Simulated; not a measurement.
# Sn2H2Be8Li4, r2SCAN: a self-consistent calculation at fixed positions

Program: an electronic-structure code (development build), plane waves with its own PAW datasets. The cell is a known structure type with other elements put in, then strained and with its atoms displaced. It was generated, and needn't be a real material.

## Input

Lengths are in Å, energies in eV and positions fractional. Keys for the starting density, mixing and convergence are left out.

```yaml
crystal:
  lattice:
    - [6.55536, 0.074079, -0.029759]
    - [0.064887, 5.802599, -0.010387]
    - [-0.024272, -0.009672, 5.485849]
  atoms:
    - { symbol: Sn, position: [0.494562, 0.152576, 0.792562] }
    - { symbol: Sn, position: [0.970393, 0.81851, 0.325406] }
    - { symbol: H, position: [0.518145, 0.856645, 0.31031] }
    - { symbol: H, position: [0.006127, 0.166519, 0.788316] }
    - { symbol: Be, position: [0.525513, 0.185007, 0.173721] }
    - { symbol: Be, position: [0.994211, 0.828522, 0.694826] }
    - { symbol: Be, position: [0.478606, 0.843315, 0.696309] }
    - { symbol: Be, position: [0.991044, 0.158491, 0.182084] }
    - { symbol: Be, position: [0.256472, 0.329149, 0.708852] }
    - { symbol: Be, position: [0.239565, 0.678703, 0.193234] }
    - { symbol: Be, position: [0.732025, 0.35629, 0.67354] }
    - { symbol: Be, position: [0.73767, 0.662537, 0.19379] }
    - { symbol: Li, position: [0.263044, 0.365013, 0.268961] }
    - { symbol: Li, position: [0.260462, 0.672645, 0.803625] }
    - { symbol: Li, position: [0.772793, 0.336842, 0.299387] }
    - { symbol: Li, position: [0.763966, 0.674621, 0.805714] }
kpoints:
  mp_grid: { grid: [3, 3, 4], shift: [0.0, 0.0, 0.0] }
magnetization:
  spin_polarized: false
scf:
  occupations: { method: tetrahedron }
  lower_state_search: "off"
hamiltonian:
  pseudopotentials: { kind: paw }
  xc: r2scan
basis:
  ecutwfc: 500
```

## Result

- Free energy: -13646.3363 eV per cell, -852.8960 eV per atom (its zero depends on the PAW datasets)
- Valence electrons: 58
- k-points at the start of the run: 19
- Spin: not polarised

Electrons near each atom are the smooth valence density's integral over a sphere (radii in Å: Sn 1.40, H 0.66, Be 1.31, Li 1.40). The spheres may overlap, only waves up to 11 Å⁻¹ are summed, and the values aren't ionic charges.

| Atom | Electrons |
|---|---|
| Sn 1 | 13.15 |
| Sn 2 | 13.03 |
| H 3 | 0.58 |
| H 4 | 0.57 |
| Be 5 | 1.83 |
| Be 6 | 1.98 |
| Be 7 | 2.29 |
| Be 8 | 1.77 |
| Be 9 | 2.13 |
| Be 10 | 1.86 |
| Be 11 | 1.81 |
| Be 12 | 2.15 |
| Li 13 | 3.11 |
| Li 14 | 3.29 |
| Li 15 | 3.40 |
| Li 16 | 3.24 |

Long-wave Fourier components of the smooth valence density, as its integral over the cell times exp(-iG·r), in electrons:

| h k l | d, Å | Re | Im |
|---|---|---|---|
| 1 0 0 | 6.554 | -0.23 | 2.09 |
| 0 1 0 | 5.801 | 7.20 | 1.51 |
| 0 0 1 | 5.486 | -1.48 | 0.85 |
| 1 1 0 | 4.393 | -3.43 | 17.9 |
| 1 -1 0 | 4.296 | -0.01 | -16.1 |
| 1 0 -1 | 4.225 | -9.58 | 16.4 |
| 1 0 1 | 4.188 | -4.43 | -19.3 |
| 0 1 -1 | 3.993 | -10.9 | -7.25 |
| 0 1 1 | 3.979 | 9.71 | -2.37 |
| 1 1 -1 | 3.443 | -3.73 | 5.32 |
| 1 1 1 | 3.415 | -1.40 | -8.60 |
| 1 -1 -1 | 3.388 | -4.43 | 9.99 |
| 1 -1 1 | 3.377 | -1.71 | -6.91 |
| 2 0 0 | 3.277 | 10.9 | 4.85 |

This state isn't known to be the ground state.
